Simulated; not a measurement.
# F6TiAg, r2SCAN: a self-consistent calculation at fixed positions

Program: an electronic-structure code (development build), plane waves with its own PAW datasets. The cell is disordered. It was generated, and needn't be a real material.

## Input

Lengths are in Å, energies in eV and positions fractional. Keys for the starting density, mixing and convergence are left out.

```yaml
crystal:
  lattice:
    - [4.874225, -0.280587, -0.105053]
    - [0.694364, 4.763879, 0.81539]
    - [-0.380645, -0.237101, 4.935228]
  atoms:
    - { symbol: F, position: [0.852478, 0.432113, 0.441091] }
    - { symbol: F, position: [0.258434, 0.383697, 0.524365] }
    - { symbol: Ti, position: [0.586937, 0.954557, 0.421575] }
    - { symbol: F, position: [0.775654, 0.669709, 0.028273] }
    - { symbol: F, position: [0.08795, 0.413123, 0.152807] }
    - { symbol: F, position: [0.42451, 0.566952, 0.10379] }
    - { symbol: F, position: [0.098968, 0.744657, 0.403302] }
    - { symbol: Ag, position: [0.121991, 0.004514, 0.874168] }
kpoints:
  mp_grid: { grid: [4, 4, 4], shift: [0.0, 0.5, 0.5] }
magnetization:
  spin_polarized: false
scf:
  occupations: { method: fermi_dirac }
  lower_state_search: "off"
hamiltonian:
  pseudopotentials: { kind: paw }
  xc: r2scan
basis:
  ecutwfc: 500
```

## Result

- Free energy: -14951.0634 eV per cell, -1868.8829 eV per atom (its zero depends on the PAW datasets)
- Energy extrapolated to zero smearing: -14950.9408 eV per cell
- Valence electrons: 73
- k-points at the start of the run: 32
- Spin: not polarised

Electrons near each atom are the smooth valence density's integral over a sphere (radii in Å: F 0.96, Ti 1.40, Ag 1.40). The spheres may overlap, only waves up to 11 Å⁻¹ are summed, and the values aren't ionic charges.

| Atom | Electrons |
|---|---|
| F 1 | 6.57 |
| F 2 | 6.57 |
| Ti 3 | 9.91 |
| F 4 | 6.54 |
| F 5 | 6.51 |
| F 6 | 6.51 |
| F 7 | 6.60 |
| Ag 8 | 17.69 |

Long-wave Fourier components of the smooth valence density, as the integral over the cell of the density times exp(-iG·r), in electrons:

| h k l | d, Å | Re | Im |
|---|---|---|---|
| 0 0 1 | 4.899 | 0.47 | -8.14 |
| 1 0 0 | 4.840 | 13.1 | -11.3 |
| 0 1 0 | 4.832 | -0.55 | 6.47 |
| 0 1 1 | 3.662 | 7.19 | 20.0 |
| 1 0 -1 | 3.640 | -0.60 | -9.84 |
| 1 1 0 | 3.592 | -4.85 | -5.98 |
| 1 0 1 | 3.275 | 11.5 | 0.83 |
| 1 -1 0 | 3.270 | 6.03 | -0.95 |
| 0 1 -1 | 3.255 | -1.56 | -10.5 |
| 1 -1 -1 | 2.931 | 9.09 | -17.5 |
| 1 1 1 | 2.909 | 17.0 | -2.78 |
| 1 1 -1 | 2.884 | 3.14 | -21.6 |
| 1 -1 1 | 2.548 | 26.6 | 6.18 |
| 0 0 2 | 2.449 | 17.0 | 11.5 |

This state isn't known to be the ground state.
